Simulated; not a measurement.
# V2Sc6, PBE: a self-consistent calculation at fixed positions

Program: an electronic-structure code (development build), plane waves with its own PAW datasets. The cell is a crystal's, with a point defect. It was generated, and needn't be a real material.

## Input

Lengths are in Å, energies in eV and positions fractional. Keys for the starting density, mixing and convergence are left out.

```yaml
crystal:
  lattice:
    - [6.881267, -0.054517, 0.024387]
    - [-3.487846, 6.029633, -0.047154]
    - [0.012355, -0.020452, 3.428977]
  atoms:
    - { symbol: V, position: [0.33731, 0.666524, 0.977619] }
    - { symbol: V, position: [0.664215, 0.33045, 0.002809] }
    - { symbol: Sc, position: [0.615822, 0.992272, 0.473305] }
    - { symbol: Sc, position: [0.383063, 0.382152, 0.510845] }
    - { symbol: Sc, position: [0.007351, 0.609005, 0.483742] }
    - { symbol: Sc, position: [0.231219, 0.000559, 0.030344] }
    - { symbol: Sc, position: [0.763724, 0.760049, 0.009466] }
    - { symbol: Sc, position: [0.993794, 0.230909, 0.002436] }
kpoints:
  mp_grid: { grid: [3, 3, 5], shift: [0.5, 0.0, 0.0] }
magnetization:
  spin_polarized: false
scf:
  occupations: { method: fermi_dirac }
  lower_state_search: "off"
hamiltonian:
  pseudopotentials: { kind: paw }
  xc: pbe
basis:
  ecutwfc: 420
```

## Result

- Free energy: -18635.3611 eV per cell, -2329.4201 eV per atom (its zero depends on the PAW datasets)
- Energy extrapolated to zero smearing: -18635.1888 eV per cell
- Valence electrons: 92
- k-points at the start of the run: 23
- Spin: not polarised

Electrons near each atom are the smooth valence density's integral over a sphere (radii in Å: V 1.40, Sc 1.40). The spheres may overlap, only waves up to 11 Å⁻¹ are summed, and the values aren't ionic charges.

| Atom | Electrons |
|---|---|
| V 1 | 12.34 |
| V 2 | 12.31 |
| Sc 3 | 9.89 |
| Sc 4 | 9.89 |
| Sc 5 | 9.88 |
| Sc 6 | 9.90 |
| Sc 7 | 9.92 |
| Sc 8 | 9.93 |

Long-wave Fourier components of the smooth valence density, as its integral over the cell times exp(-iG·r), in electrons:

| h k l | d, Å | Re | Im |
|---|---|---|---|
| 1 -1 0 | 6.010 | -4.92 | 0.92 |
| 0 1 0 | 6.002 | -5.13 | -0.03 |
| 1 0 0 | 5.929 | -5.29 | -0.03 |
| 1 -2 0 | 3.483 | 4.26 | 3.79 |
| 2 -1 0 | 3.440 | 1.78 | -3.65 |
| 1 1 0 | 3.435 | 3.11 | 3.33 |
| 0 0 1 | 3.429 | 18.3 | -2.18 |
| 2 -2 0 | 3.005 | -6.42 | -0.90 |
| 0 2 0 | 3.001 | -6.51 | -0.20 |
| 1 -1 1 | 2.994 | 0.77 | 0.17 |
| 0 1 -1 | 2.992 | 2.65 | 2.45 |
| 1 0 1 | 2.969 | 3.34 | -0.11 |
| 1 0 -1 | 2.968 | 0.81 | 1.81 |
| 2 0 0 | 2.965 | -6.06 | -0.39 |

This state isn't known to be the ground state.
